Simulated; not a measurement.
# MnO6MoBa2, a composed functional: a self-consistent calculation at fixed positions

Program: an electronic-structure code (development build), plane waves with its own PAW datasets. The cell matches entry 1533568 of the Crystallography Open Database, at 1.039 times its volume per atom.

## Input

Lengths are in Å, energies in eV and positions fractional. Keys for the starting density, mixing and convergence are left out.

```yaml
crystal:
  lattice:
    - [0.0, 4.13637541, 4.13637541]
    - [4.13637541, 0.0, 4.13637541]
    - [4.13637541, 4.13637541, 0.0]
  atoms:
    - { symbol: Mn, position: [0.0, 0.0, 0.0], spin: 4.5 }
    - { symbol: O, position: [0.7357, 0.2643, 0.2643] }
    - { symbol: O, position: [0.2643, 0.7357, 0.2643] }
    - { symbol: O, position: [0.2643, 0.7357, 0.7357] }
    - { symbol: O, position: [0.7357, 0.2643, 0.7357] }
    - { symbol: O, position: [0.2643, 0.2643, 0.7357] }
    - { symbol: O, position: [0.7357, 0.7357, 0.2643] }
    - { symbol: Mo, position: [0.5, 0.5, 0.5], spin: 2.0 }
    - { symbol: Ba, position: [0.25, 0.25, 0.25] }
    - { symbol: Ba, position: [0.75, 0.75, 0.75] }
kpoints:
  mp_grid: { grid: [4, 4, 4], shift: [0.0, 0.0, 0.0] }
magnetization:
  spin_polarized: true
scf:
  occupations: { method: fermi_dirac }
hamiltonian:
  pseudopotentials: { kind: paw }
  xc:
    exchange: { pbe: { weight: 1.0, kappa: 1.294, mu: 0.1572 } }
    correlation: { pbe: 1.0 }
basis:
  ecutwfc: 420
```

## Result

- Free energy: -23964.8653 eV per cell, -2396.4865 eV per atom (its zero depends on the PAW datasets)
- Energy extrapolated to zero smearing: -23964.8400 eV per cell
- Valence electrons: 85
- k-points at the start of the run: 8
- Spin: collinear
- Total spin moment of the cell: about 4.8 μB

Electrons near each atom are the smooth valence density's integral over a sphere (radii in Å: Mn 1.40, O 0.95, Mo 1.40, Ba 1.40). The spheres may overlap, only waves up to 11 Å⁻¹ are summed, and the values aren't ionic charges. The spin moments are the program's own, from other spheres that don't overlap.

| Atom | Electrons | Spin moment, μB |
|---|---|---|
| Mn 1 | 14.14 | 3.99 |
| O 2 | 5.67 | 0.04 |
| O 3 | 5.67 | 0.04 |
| O 4 | 5.67 | 0.04 |
| O 5 | 5.67 | 0.04 |
| O 6 | 5.67 | 0.04 |
| O 7 | 5.67 | 0.04 |
| Mo 8 | 13.53 | 0.03 |
| Ba 9 | 7.37 | 0.00 |
| Ba 10 | 7.37 | 0.00 |

Long-wave Fourier components of the smooth valence density, as its integral over the cell times exp(-iG·r), in electrons:

| h k l | d, Å | Re | Im |
|---|---|---|---|
| 0 0 1 | 4.776 | -0.87 | 0.00 |
| 0 1 0 | 4.776 | -0.87 | 0.00 |
| 1 0 0 | 4.776 | -0.87 | 0.00 |
| 1 1 1 | 4.776 | -0.87 | 0.00 |
| 0 1 1 | 4.136 | 21.4 | 0.00 |
| 1 0 1 | 4.136 | 21.4 | 0.00 |
| 1 1 0 | 4.136 | 21.4 | 0.00 |
| 0 1 -1 | 2.925 | 15.4 | 0.00 |
| 1 0 -1 | 2.925 | 15.4 | 0.00 |
| 1 1 2 | 2.925 | 15.4 | 0.00 |
| 1 2 1 | 2.925 | 15.4 | 0.00 |
| 1 -1 0 | 2.925 | 15.4 | 0.00 |
| 2 1 1 | 2.925 | 15.4 | 0.00 |
| 0 1 2 | 2.494 | 3.80 | 0.00 |

This state isn't known to be the ground state.
